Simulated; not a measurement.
# ZnSe2, a composed functional: a self-consistent calculation at fixed positions

Program: an electronic-structure code (development build), plane waves with its own PAW datasets. The cell is a crystal's, with a point defect. It was generated, and needn't be a real material.

## Input

Lengths are in Å, energies in eV and positions fractional. Keys for the starting density, mixing and convergence are left out.

```yaml
crystal:
  lattice:
    - [3.585111, -0.032554, 0.072462]
    - [-1.820748, 3.229061, -0.061444]
    - [0.120924, -0.048584, 6.190094]
  atoms:
    - { symbol: Zn, position: [0.995454, 0.932832, 0.99868] }
    - { symbol: Se, position: [0.336911, 0.634606, 0.263682] }
    - { symbol: Se, position: [0.669199, 0.338619, 0.706388] }
kpoints:
  mp_grid: { grid: [6, 6, 3], shift: [0.0, 0.0, 0.5] }
magnetization:
  spin_polarized: false
scf:
  occupations: { method: fermi_dirac }
  lower_state_search: "off"
hamiltonian:
  pseudopotentials: { kind: paw }
  xc: { exchange: r2scan, correlation: pbe }
basis:
  ecutwfc: 500
```

## Result

- Free energy: -14279.8904 eV per cell, -4759.9635 eV per atom (its zero depends on the PAW datasets)
- Energy extrapolated to zero smearing: -14279.8330 eV per cell
- Valence electrons: 44
- k-points at the start of the run: 56
- Spin: not polarised

Electrons near each atom are the smooth valence density's integral over a sphere (radii in Å: Zn 1.40, Se 1.40). The spheres may overlap, only waves up to 11 Å⁻¹ are summed, and the values aren't ionic charges.

| Atom | Electrons |
|---|---|
| Zn 1 | 11.05 |
| Se 2 | 14.80 |
| Se 3 | 14.74 |

Long-wave Fourier components of the smooth valence density, as the integral over the cell of the density times exp(-iG·r), in electrons:

| h k l | d, Å | Re | Im |
|---|---|---|---|
| 0 0 1 | 6.186 | 5.63 | -0.40 |
| 0 1 0 | 3.212 | -5.55 | 2.45 |
| 1 -1 0 | 3.152 | -0.76 | -2.40 |
| 1 0 0 | 3.106 | -2.61 | 0.45 |
| 0 0 2 | 3.093 | -11.8 | -3.74 |
| 0 1 -1 | 2.869 | -6.86 | 3.45 |
| 1 -1 1 | 2.858 | 28.0 | -3.27 |
| 0 1 1 | 2.833 | 25.7 | 6.71 |
| 1 0 1 | 2.806 | -7.64 | -0.87 |
| 1 -1 -1 | 2.762 | -9.43 | 0.21 |
| 1 0 -1 | 2.746 | 27.0 | -2.00 |
| 1 -1 2 | 2.256 | 7.33 | -2.53 |
| 0 1 -2 | 2.245 | 20.9 | 1.28 |
| 1 0 2 | 2.222 | 20.0 | 2.54 |

This state isn't known to be the ground state.
